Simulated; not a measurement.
# Ag, PBE: a self-consistent calculation at fixed positions

Program: an electronic-structure code (development build), plane waves with its own PAW datasets. The system is an isolated atom, molecule or cluster in a periodic box.

## Input

Lengths are in Å, energies in eV and positions fractional. Keys for the starting density, mixing and convergence are left out.

```yaml
crystal:
  lattice:
    - [10.883497, 0.0, 0.0]
    - [0.0, 10.883497, 0.0]
    - [0.0, 0.0, 10.883497]
  atoms:
    - { symbol: Ag, position: [0.5, 0.5, 0.5], spin: 1.0 }
kpoints:
  mp_grid: { grid: [1, 1, 1], shift: [0.0, 0.0, 0.0] }
magnetization:
  spin_polarized: true
scf:
  occupations: { method: fermi_dirac }
hamiltonian:
  pseudopotentials: { kind: paw }
  xc: pbe
basis:
  ecutwfc: 420
```

## Result

- Free energy: -7588.0322 eV per cell, -7588.0322 eV per atom (its zero depends on the PAW datasets)
- Energy extrapolated to zero smearing: -7588.0203 eV per cell
- Valence electrons: 19
- k-points at the start of the run: 1
- Spin: collinear
- Total spin moment of the cell: about 0.9 μB

Electrons near each atom are the smooth valence density's integral over a sphere (radii in Å: Ag 1.40). The spheres may overlap, only waves up to 11 Å⁻¹ are summed, and the values aren't ionic charges. The spin moments are the program's own, from other spheres that don't overlap.

| Atom | Electrons | Spin moment, μB |
|---|---|---|
| Ag 1 | 17.79 | 0.95 |

Long-wave Fourier components of the smooth valence density, as its integral over the cell times exp(-iG·r), in electrons:

| h k l | d, Å | Re | Im |
|---|---|---|---|
| 0 0 1 | 10.883 | -18.3 | 0.00 |
| 0 1 0 | 10.883 | -18.3 | 0.00 |
| 1 0 0 | 10.883 | -18.3 | 0.00 |
| 0 1 1 | 7.696 | 17.7 | 0.00 |
| 0 1 -1 | 7.696 | 17.7 | 0.00 |
| 1 0 1 | 7.696 | 17.7 | 0.00 |
| 1 0 -1 | 7.696 | 17.7 | 0.00 |
| 1 1 0 | 7.696 | 17.7 | 0.00 |
| 1 -1 0 | 7.696 | 17.7 | 0.00 |
| 1 1 1 | 6.284 | -17.1 | 0.00 |
| 1 1 -1 | 6.284 | -17.1 | 0.00 |
| 1 -1 1 | 6.284 | -17.1 | 0.00 |
| 1 -1 -1 | 6.284 | -17.1 | 0.00 |
| 0 0 2 | 5.442 | 16.6 | 0.00 |

This state isn't known to be the ground state.
